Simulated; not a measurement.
# Ca2H2I2, a composed functional: a self-consistent calculation at fixed positions

Program: an electronic-structure code (development build), plane waves with its own PAW datasets. The cell is a known structure type with other elements put in, at an estimated volume, with no exact symmetry. It was generated, and needn't be a real material.

## Input

Lengths are in Å, energies in eV and positions fractional. Keys for the starting density, mixing and convergence are left out.

```yaml
crystal:
  lattice:
    - [4.16140791, 0.09064339, 0.07089352]
    - [0.09064339, 4.04855878, 0.04350727]
    - [0.14537092, 0.08921463, 8.71030576]
  atoms:
    - { symbol: Ca, position: [0.005597, 0.488549, 0.142407] }
    - { symbol: Ca, position: [0.527662, 0.990129, 0.870626] }
    - { symbol: H, position: [0.983687, 0.967111, 3.2e-05] }
    - { symbol: H, position: [0.516006, 0.496807, 0.998668] }
    - { symbol: I, position: [0.006168, 0.506383, 0.678033] }
    - { symbol: I, position: [0.481211, 0.025483, 0.336512] }
kpoints:
  mp_grid: { grid: [4, 5, 2], shift: [0.5, 0.0, 0.5] }
magnetization:
  spin_polarized: false
scf:
  occupations: { method: fermi_dirac }
  lower_state_search: "off"
hamiltonian:
  pseudopotentials: { kind: paw }
  xc: { exchange: r2scan, correlation: pbe }
basis:
  ecutwfc: 500
```

## Result

- Free energy: -18738.5306 eV per cell, -3123.0884 eV per atom (its zero depends on the PAW datasets)
- Energy extrapolated to zero smearing: -18738.5306 eV per cell
- Valence electrons: 56
- k-points at the start of the run: 20
- Spin: not polarised

Electrons near each atom are the smooth valence density's integral over a sphere (radii in Å: Ca 1.40, H 0.66, I 1.40). The spheres may overlap, only waves up to 11 Å⁻¹ are summed, and the values aren't ionic charges.

| Atom | Electrons |
|---|---|
| Ca 1 | 8.32 |
| Ca 2 | 8.34 |
| H 3 | 0.67 |
| H 4 | 0.67 |
| I 5 | 15.14 |
| I 6 | 15.14 |

Long-wave Fourier components of the smooth valence density, as its integral over the cell times exp(-iG·r), in electrons:

| h k l | d, Å | Re | Im |
|---|---|---|---|
| 0 0 1 | 8.705 | -1.30 | 0.23 |
| 0 0 2 | 4.353 | -14.1 | 1.47 |
| 1 0 0 | 4.157 | 0.18 | -0.82 |
| 0 1 0 | 4.045 | -0.17 | -1.40 |
| 1 0 1 | 3.800 | -1.24 | 13.2 |
| 1 0 -1 | 3.704 | 2.37 | -9.46 |
| 0 1 1 | 3.696 | -3.22 | -10.2 |
| 0 1 -1 | 3.641 | 2.22 | 11.9 |
| 1 0 2 | 3.057 | -2.94 | -27.2 |
| 0 1 2 | 2.993 | 3.48 | 28.5 |
| 1 1 0 | 2.964 | -29.3 | 1.81 |
| 1 0 -2 | 2.958 | -2.04 | 28.4 |
| 0 1 -2 | 2.934 | 1.45 | -26.5 |
| 0 0 3 | 2.902 | 11.9 | -1.52 |

This state isn't known to be the ground state.
